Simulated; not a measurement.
# Se3O2, PBE: a self-consistent calculation at fixed positions

Program: an electronic-structure code (development build), plane waves with its own PAW datasets. The cell is a known structure type with other elements put in, then strained and with its atoms displaced. It was generated, and needn't be a real material.

## Input

Lengths are in Å, energies in eV and positions fractional. Keys for the starting density, mixing and convergence are left out.

```yaml
crystal:
  lattice:
    - [-0.003272, 3.648658, 0.057567]
    - [3.784243, -0.003272, 0.030626]
    - [1.842421, 1.732348, -5.899046]
  atoms:
    - { symbol: Se, position: [0.008395, 0.987008, 0.012289] }
    - { symbol: Se, position: [0.347395, 0.353789, 0.298205] }
    - { symbol: Se, position: [0.634721, 0.625228, 0.707034] }
    - { symbol: O, position: [0.513576, 0.001355, 0.997902] }
    - { symbol: O, position: [0.995146, 0.506419, 0.003278] }
kpoints:
  mp_grid: { grid: [5, 5, 3], shift: [0.0, 0.5, 0.0] }
magnetization:
  spin_polarized: false
scf:
  occupations: { method: fermi_dirac }
  lower_state_search: "off"
hamiltonian:
  pseudopotentials: { kind: paw }
  xc: pbe
basis:
  ecutwfc: 420
```

## Result

- Free energy: -17532.4980 eV per cell, -3506.4996 eV per atom (its zero depends on the PAW datasets)
- Energy extrapolated to zero smearing: -17532.4316 eV per cell
- Valence electrons: 60
- k-points at the start of the run: 38
- Spin: not polarised

Electrons near each atom are the smooth valence density's integral over a sphere (radii in Å: Se 1.40, O 0.95). The spheres may overlap, only waves up to 11 Å⁻¹ are summed, and the values aren't ionic charges.

| Atom | Electrons |
|---|---|
| Se 1 | 16.12 |
| Se 2 | 14.57 |
| Se 3 | 14.54 |
| O 4 | 5.76 |
| O 5 | 5.67 |

Long-wave Fourier components of the smooth valence density, as its integral over the cell times exp(-iG·r), in electrons:

| h k l | d, Å | Re | Im |
|---|---|---|---|
| 0 0 1 | 5.940 | 17.0 | -1.00 |
| 0 1 0 | 3.623 | -3.84 | 0.08 |
| 0 1 1 | 3.589 | -0.90 | -0.28 |
| 1 0 0 | 3.518 | -2.87 | -0.90 |
| 1 0 1 | 3.457 | -1.98 | -1.64 |
| 0 0 2 | 2.970 | 1.07 | -1.09 |
| 0 1 -1 | 2.758 | 28.4 | 3.12 |
| 1 0 -1 | 2.725 | 28.6 | 2.23 |
| 0 1 2 | 2.714 | 29.3 | 0.31 |
| 1 0 2 | 2.642 | 28.2 | -1.37 |
| 1 -1 0 | 2.629 | 21.4 | -1.47 |
| 1 1 1 | 2.623 | 21.2 | 1.99 |
| 1 1 0 | 2.430 | -1.51 | 0.23 |
| 1 -1 -1 | 2.414 | -4.20 | -0.55 |

This state isn't known to be the ground state.
